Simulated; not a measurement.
# Cr2Se6Li4, PBE: a self-consistent calculation at fixed positions

Program: an electronic-structure code (development build), plane waves with its own PAW datasets. The cell is a slab in vacuum. It was generated, and needn't be a real material.

## Input

Lengths are in Å, energies in eV and positions fractional. Keys for the starting density, mixing and convergence are left out.

```yaml
crystal:
  lattice:
    - [10.42237, 0.0, 0.0]
    - [-0.428566, -7.079901, 0.0]
    - [0.0, 0.0, 16.498604]
  atoms:
    - { symbol: Cr, position: [0.940645, 0.352285, 0.070801] }
    - { symbol: Cr, position: [0.764647, 0.02655, 0.22519] }
    - { symbol: Se, position: [0.909191, 0.984533, 0.108057] }
    - { symbol: Se, position: [0.564037, 0.859739, 0.170773] }
    - { symbol: Se, position: [0.08766, 0.526114, 0.181235] }
    - { symbol: Se, position: [0.242129, 0.786764, 0.014392] }
    - { symbol: Se, position: [0.768276, 0.498753, 0.006398] }
    - { symbol: Se, position: [0.408297, 0.31949, 0.088228] }
    - { symbol: Li, position: [0.13894, 0.820695, 0.154812] }
    - { symbol: Li, position: [0.4623, 0.015873, 0.053913] }
    - { symbol: Li, position: [0.291389, 0.320564, 0.203506] }
    - { symbol: Li, position: [0.634028, 0.506112, 0.119638] }
kpoints:
  mp_grid: { grid: [2, 3, 1], shift: [0.5, 0.5, 0.0] }
magnetization:
  spin_polarized: false
scf:
  occupations: { method: fermi_dirac }
  lower_state_search: "off"
hamiltonian:
  pseudopotentials: { kind: paw }
  xc: pbe
basis:
  ecutwfc: 420
```

## Result

- Free energy: -40384.6056 eV per cell, -3365.3838 eV per atom (its zero depends on the PAW datasets)
- Energy extrapolated to zero smearing: -40384.1760 eV per cell
- Valence electrons: 136
- k-points at the start of the run: 3
- Spin: not polarised

Electrons near each atom are the smooth valence density's integral over a sphere (radii in Å: Cr 1.40, Se 1.40, Li 1.40). The spheres may overlap, only waves up to 11 Å⁻¹ are summed, and the values aren't ionic charges.

| Atom | Electrons |
|---|---|
| Cr 1 | 12.83 |
| Cr 2 | 12.83 |
| Se 3 | 14.85 |
| Se 4 | 14.87 |
| Se 5 | 14.92 |
| Se 6 | 14.67 |
| Se 7 | 14.89 |
| Se 8 | 14.91 |
| Li 9 | 2.85 |
| Li 10 | 2.70 |
| Li 11 | 2.65 |
| Li 12 | 2.62 |

Long-wave Fourier components of the smooth valence density, as its integral over the cell times exp(-iG·r), in electrons:

| h k l | d, Å | Re | Im |
|---|---|---|---|
| 0 0 1 | 16.499 | 93.4 | -75.9 |
| 1 0 0 | 10.403 | 11.6 | 12.5 |
| 1 0 1 | 8.800 | 18.5 | -1.97 |
| 1 0 -1 | 8.800 | -1.54 | 10.0 |
| 0 0 2 | 8.249 | 16.9 | -79.2 |
| 0 1 0 | 7.080 | -3.48 | 3.94 |
| 0 1 1 | 6.506 | -10.2 | -7.17 |
| 0 1 -1 | 6.506 | -11.6 | 9.81 |
| 1 0 2 | 6.464 | 6.74 | -13.4 |
| 1 0 -2 | 6.464 | -1.03 | 0.04 |
| 1 -1 0 | 6.025 | -18.7 | 14.3 |
| 1 1 0 | 5.695 | -2.29 | 9.23 |
| 1 -1 1 | 5.659 | 15.1 | 0.00 |
| 1 -1 -1 | 5.659 | -40.8 | -12.4 |

This state isn't known to be the ground state.
